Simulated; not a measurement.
# Ti4O12Ba4, PBE +U: a self-consistent calculation at fixed positions

Program: an electronic-structure code (development build), plane waves with its own PAW datasets. The cell is a crystal's, with a point defect. It was generated, and needn't be a real material.

## Input

Lengths are in Å, energies in eV and positions fractional. Keys for the starting density, mixing and convergence are left out.

```yaml
crystal:
  lattice:
    - [4.05996725, 4.05996725, 0.0]
    - [-4.05996725, 4.05996725, 0.0]
    - [0.0, 0.0, 8.11993449]
  atoms:
    - { symbol: Ti, position: [0.0, 0.0, 0.0] }
    - { symbol: Ti, position: [0.0, 0.0, 0.5] }
    - { symbol: Ti, position: [0.5, 0.5, 0.014164631] }
    - { symbol: Ti, position: [0.5, 0.5, 0.485835369] }
    - { symbol: O, position: [0.25, 0.75, 0.0] }
    - { symbol: O, position: [0.25, 0.75, 0.5] }
    - { symbol: O, position: [0.75, 0.25, 0.0] }
    - { symbol: O, position: [0.75, 0.25, 0.5] }
    - { symbol: O, position: [0.25, 0.25, 0.0] }
    - { symbol: O, position: [0.25, 0.25, 0.5] }
    - { symbol: O, position: [0.75, 0.75, 0.0] }
    - { symbol: O, position: [0.75, 0.75, 0.5] }
    - { symbol: O, position: [0.0, 0.0, 0.25] }
    - { symbol: O, position: [0.0, 0.0, 0.75] }
    - { symbol: O, position: [0.5, 0.5, 0.25] }
    - { symbol: O, position: [0.5, 0.5, 0.75], spin: 1.0 }
    - { symbol: Ba, position: [0.5, 0.0, 0.25] }
    - { symbol: Ba, position: [0.5, 0.0, 0.75] }
    - { symbol: Ba, position: [0.0, 0.5, 0.25] }
    - { symbol: Ba, position: [0.0, 0.5, 0.75] }
kpoints:
  mp_grid: { grid: [3, 3, 3], shift: [0.5, 0.5, 0.0] }
magnetization:
  spin_polarized: true
scf:
  occupations: { method: gaussian, width: 0.045 }
hamiltonian:
  pseudopotentials: { kind: paw }
  xc: pbe
  hubbard:
    projectors: all-electron-ortho-atomic
    sites: [{ species: O, l: p, u_eff: 6.42 }]
basis:
  ecutwfc: 420
total_charge: 1
```

## Result

- Free energy: -40619.1761 eV per cell, -2030.9588 eV per atom (its zero depends on the PAW datasets)
- Energy extrapolated to zero smearing: -40619.1761 eV per cell
- Valence electrons: 159
- k-points at the start of the run: 14 (the crystal's symmetry wasn't imposed)
- Spin: collinear
- Total spin moment of the cell: about 1.0 μB

Electrons near each atom are the smooth valence density's integral over a sphere (radii in Å: Ti 1.40, O 0.95, Ba 1.40). The spheres may overlap, only waves up to 11 Å⁻¹ are summed, and the values aren't ionic charges. The spin moments are the program's own, from other spheres that don't overlap.

| Atom | Electrons | Spin moment, μB |
|---|---|---|
| Ti 1 | 11.25 | 0.00 |
| Ti 2 | 11.25 | 0.00 |
| Ti 3 | 11.32 | -0.02 |
| Ti 4 | 11.32 | -0.02 |
| O 5 | 5.74 | 0.00 |
| O 6 | 5.74 | 0.00 |
| O 7 | 5.74 | 0.00 |
| O 8 | 5.74 | 0.00 |
| O 9 | 5.74 | 0.03 |
| O 10 | 5.74 | 0.03 |
| O 11 | 5.74 | 0.03 |
| O 12 | 5.74 | 0.03 |
| O 13 | 5.74 | 0.01 |
| O 14 | 5.74 | 0.00 |
| O 15 | 5.80 | 0.00 |
| O 16 | 5.50 | 0.81 |
| Ba 17 | 7.38 | 0.00 |
| Ba 18 | 7.37 | 0.01 |
| Ba 19 | 7.38 | 0.00 |
| Ba 20 | 7.37 | 0.01 |

Long-wave Fourier components of the smooth valence density, as its integral over the cell times exp(-iG·r), in electrons:

| h k l | d, Å | Re | Im |
|---|---|---|---|
| 0 0 1 | 8.120 | 0.00 | -2.06 |
| 0 1 0 | 5.742 | 0.26 | 0.00 |
| 1 0 0 | 5.742 | 0.26 | 0.00 |
| 0 1 1 | 4.688 | 0.00 | 1.82 |
| 0 1 -1 | 4.688 | 0.00 | -1.82 |
| 1 0 1 | 4.688 | 0.00 | 1.82 |
| 1 0 -1 | 4.688 | 0.00 | -1.82 |
| 1 1 0 | 4.060 | 33.7 | 0.00 |
| 1 -1 0 | 4.060 | 33.5 | 0.00 |
| 0 0 2 | 4.060 | 34.0 | 0.00 |
| 1 1 1 | 3.631 | 0.00 | -1.53 |
| 1 1 -1 | 3.631 | 0.00 | 1.53 |
| 1 -1 1 | 3.631 | 0.00 | -1.67 |
| 1 -1 -1 | 3.631 | 0.00 | 1.67 |

This state isn't known to be the ground state.
